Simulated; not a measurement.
# AgAlS2, HSE06: a self-consistent calculation at fixed positions

Program: an electronic-structure code (development build), plane waves with its own PAW datasets. The cell matches entry 7209296 of the Crystallography Open Database, at 1.016 times its volume per atom.

## Input

Lengths are in Å, energies in eV and positions fractional. Keys for the starting density, mixing and convergence are left out.

```yaml
crystal:
  lattice:
    - [3.517944, 0.0, 0.0]
    - [-1.758972, 3.04663, 0.0]
    - [0.0, 0.0, 6.875068]
  atoms:
    - { symbol: Ag, position: [0.3333, 0.6667, 0.545] }
    - { symbol: Al, position: [0.0, 0.0, 0.0] }
    - { symbol: S, position: [0.3333, 0.6667, 0.186] }
    - { symbol: S, position: [0.6667, 0.3333, 0.814] }
kpoints:
  mp_grid: { grid: [4, 4, 2], shift: [0, 0, 0] }
magnetization:
  spin_polarized: false
scf:
  occupations: { method: gaussian, width: 0.0199 }
hamiltonian:
  pseudopotentials: { kind: paw }
  xc: hse06
basis:
  ecutwfc: 420
```

## Result

The hybrid ran on the mesh above. Its free energy and density were then corrected to a 6×6×3 mesh, by adding the change that a PBE run showed between the two meshes.

- Free energy: -9939.9687 eV per cell, -2484.9922 eV per atom (its zero depends on the PAW datasets)
- Valence electrons: 34
- k-points at the start of the run: 14
- Spin: not polarised

Electrons near each atom are the smooth valence density's integral over a sphere (radii in Å: Ag 1.40, Al 1.40, S 1.32). The spheres may overlap, only waves up to 11 Å⁻¹ are summed, and the values aren't ionic charges.

| Atom | Electrons |
|---|---|
| Ag 1 | 17.96 |
| Al 2 | 2.38 |
| S 3 | 5.51 |
| S 4 | 5.52 |

Long-wave Fourier components of the smooth valence density, as the integral over the cell of the density times exp(-iG·r), in electrons:

| h k l | d, Å | Re | Im |
|---|---|---|---|
| 0 0 1 | 6.875 | -10.5 | 4.80 |
| 0 0 2 | 3.438 | 7.90 | -7.42 |
| 0 1 0 | 3.047 | -8.64 | 11.1 |
| 1 0 0 | 3.047 | -8.64 | -11.1 |
| 1 -1 0 | 3.047 | -8.66 | 11.1 |
| 0 1 1 | 2.785 | 5.93 | -11.6 |
| 0 1 -1 | 2.785 | 4.33 | -8.28 |
| 1 0 1 | 2.785 | 4.33 | 8.28 |
| 1 0 -1 | 2.785 | 5.93 | 11.6 |
| 1 -1 1 | 2.785 | 5.94 | -11.6 |
| 1 -1 -1 | 2.785 | 4.34 | -8.28 |
| 0 0 3 | 2.292 | -9.27 | 7.45 |
| 0 1 2 | 2.280 | 3.05 | 9.94 |
| 0 1 -2 | 2.280 | -9.67 | 4.63 |

This state isn't known to be the ground state.
